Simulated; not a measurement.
# Sm2Ag2S6Zn2, PBE: a self-consistent calculation at fixed positions

Program: an electronic-structure code (development build), plane waves with its own PAW datasets. The cell is a known structure type with other elements put in, then strained and with its atoms displaced. It was generated, and needn't be a real material.

## Input

Lengths are in Å, energies in eV and positions fractional. Keys for the starting density, mixing and convergence are left out.

```yaml
crystal:
  lattice:
    - [3.841568, -0.034883, 0.029411]
    - [1.986304, -7.13256, 0.035917]
    - [-0.077865, 0.029897, -9.875723]
  atoms:
    - { symbol: Sm, position: [0.042379, 0.007016, 0.016974] }
    - { symbol: Sm, position: [0.983491, 0.022044, 0.504169] }
    - { symbol: Ag, position: [0.745315, 0.539019, 0.725769] }
    - { symbol: Ag, position: [0.274773, 0.521118, 0.259591] }
    - { symbol: S, position: [0.375304, 0.24103, 0.951279] }
    - { symbol: S, position: [0.653144, 0.741706, 0.444793] }
    - { symbol: S, position: [0.610724, 0.778777, 0.066257] }
    - { symbol: S, position: [0.405811, 0.233728, 0.54431] }
    - { symbol: S, position: [0.03955, 0.845648, 0.744005] }
    - { symbol: S, position: [0.961032, 0.097161, 0.247892] }
    - { symbol: Zn, position: [0.454012, 0.088958, 0.778472] }
    - { symbol: Zn, position: [0.593616, 0.905033, 0.245802] }
kpoints:
  mp_grid: { grid: [5, 3, 2], shift: [0.0, 0.0, 0.0] }
magnetization:
  spin_polarized: false
scf:
  occupations: { method: fermi_dirac }
  lower_state_search: "off"
hamiltonian:
  pseudopotentials: { kind: paw }
  xc: pbe
basis:
  ecutwfc: 420
```

## Result

- Free energy: -43718.8938 eV per cell, -3643.2412 eV per atom (its zero depends on the PAW datasets)
- Energy extrapolated to zero smearing: -43718.1426 eV per cell
- Valence electrons: 130
- k-points at the start of the run: 16
- Spin: not polarised

Electrons near each atom are the smooth valence density's integral over a sphere (radii in Å: Sm 1.40, Ag 1.40, S 1.32, Zn 1.40). The spheres may overlap, only waves up to 11 Å⁻¹ are summed, and the values aren't ionic charges.

| Atom | Electrons |
|---|---|
| Sm 1 | 14.14 |
| Sm 2 | 13.99 |
| Ag 3 | 17.72 |
| Ag 4 | 17.70 |
| S 5 | 5.60 |
| S 6 | 5.30 |
| S 7 | 5.70 |
| S 8 | 5.47 |
| S 9 | 5.30 |
| S 10 | 5.62 |
| Zn 11 | 11.59 |
| Zn 12 | 12.04 |

Long-wave Fourier components of the smooth valence density, as its integral over the cell times exp(-iG·r), in electrons:

| h k l | d, Å | Re | Im |
|---|---|---|---|
| 0 0 1 | 9.875 | -1.91 | -2.49 |
| 0 1 0 | 7.114 | 20.8 | 5.68 |
| 0 1 -1 | 5.788 | -3.16 | 1.04 |
| 0 1 1 | 5.756 | 15.5 | -2.51 |
| 0 0 2 | 4.937 | -21.6 | -3.77 |
| 0 1 -2 | 4.067 | 26.7 | -11.0 |
| 0 1 2 | 4.045 | 33.6 | -8.91 |
| 1 1 0 | 3.725 | -1.47 | 0.32 |
| 1 0 0 | 3.691 | -2.32 | 1.73 |
| 0 2 0 | 3.557 | 39.8 | -14.0 |
| 1 1 -1 | 3.505 | -20.0 | 5.74 |
| 1 0 -1 | 3.473 | 13.4 | -6.41 |
| 1 1 1 | 3.466 | 15.2 | -8.72 |
| 1 0 1 | 3.442 | -17.6 | -6.07 |

This state isn't known to be the ground state.
